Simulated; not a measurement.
# Sb2Cd2Br2S4, r2SCAN: a self-consistent calculation at fixed positions

Program: an electronic-structure code (development build), plane waves with its own PAW datasets. The cell is a known structure type with other elements put in, at an estimated volume, with no exact symmetry. It was generated, and needn't be a real material.

## Input

Lengths are in Å, energies in eV and positions fractional. Keys for the starting density, mixing and convergence are left out.

```yaml
crystal:
  lattice:
    - [0.00230245, 4.01838579, 0.01667601]
    - [6.59777753, -2.0054034, -0.01232411]
    - [0.19685967, -0.040867, -9.84692784]
  atoms:
    - { symbol: Sb, position: [0.282302, 0.582964, 0.306226] }
    - { symbol: Sb, position: [0.69723, 0.426072, 0.68813] }
    - { symbol: Cd, position: [0.979789, 0.998674, 0.999634] }
    - { symbol: Cd, position: [0.010923, 0.000387, 0.501932] }
    - { symbol: Br, position: [0.368866, 0.725275, 0.922512] }
    - { symbol: Br, position: [0.619314, 0.274966, 0.072408] }
    - { symbol: S, position: [0.361939, 0.705369, 0.551619] }
    - { symbol: S, position: [0.657364, 0.293221, 0.446598] }
    - { symbol: S, position: [0.90724, 0.825165, 0.256615] }
    - { symbol: S, position: [0.080817, 0.178859, 0.738817] }
kpoints:
  mp_grid: { grid: [5, 3, 2], shift: [0.5, 0.5, 0.5] }
magnetization:
  spin_polarized: false
scf:
  occupations: { method: fermi_dirac, width: 0.0966 }
  lower_state_search: "off"
hamiltonian:
  pseudopotentials: { kind: paw }
  xc: r2scan
basis:
  ecutwfc: 500
```

## Result

- Free energy: -38749.8159 eV per cell, -3874.9816 eV per atom (its zero depends on the PAW datasets)
- Energy extrapolated to zero smearing: -38749.8159 eV per cell
- Valence electrons: 108
- k-points at the start of the run: 15
- Spin: not polarised

Electrons near each atom are the smooth valence density's integral over a sphere (radii in Å: Sb 1.40, Cd 1.40, Br 1.40, S 1.32). The spheres may overlap, only waves up to 11 Å⁻¹ are summed, and the values aren't ionic charges.

| Atom | Electrons |
|---|---|
| Sb 1 | 12.84 |
| Sb 2 | 12.84 |
| Cd 3 | 18.51 |
| Cd 4 | 18.55 |
| Br 5 | 6.08 |
| Br 6 | 6.07 |
| S 7 | 5.26 |
| S 8 | 5.26 |
| S 9 | 5.31 |
| S 10 | 5.30 |

Long-wave Fourier components of the smooth valence density, as the integral over the cell of the density times exp(-iG·r), in electrons:

| h k l | d, Å | Re | Im |
|---|---|---|---|
| 0 0 1 | 9.847 | -9.76 | 0.22 |
| 0 1 0 | 6.598 | 13.2 | 0.66 |
| 0 1 1 | 5.534 | 19.9 | 0.16 |
| 0 1 -1 | 5.429 | -2.84 | 0.24 |
| 0 0 2 | 4.923 | 20.7 | -0.92 |
| 0 1 2 | 3.985 | 29.3 | -0.43 |
| 0 1 -2 | 3.907 | 48.7 | -0.94 |
| 1 0 0 | 3.845 | 21.2 | 0.82 |
| 1 -1 0 | 3.843 | 22.8 | 0.78 |
| 1 -1 -1 | 3.597 | -8.86 | 1.00 |
| 1 0 -1 | 3.584 | 10.7 | 3.22 |
| 1 0 1 | 3.580 | -9.66 | 1.55 |
| 1 -1 1 | 3.563 | 10.9 | 4.34 |
| 0 2 0 | 3.299 | 23.5 | -0.37 |

This state isn't known to be the ground state.
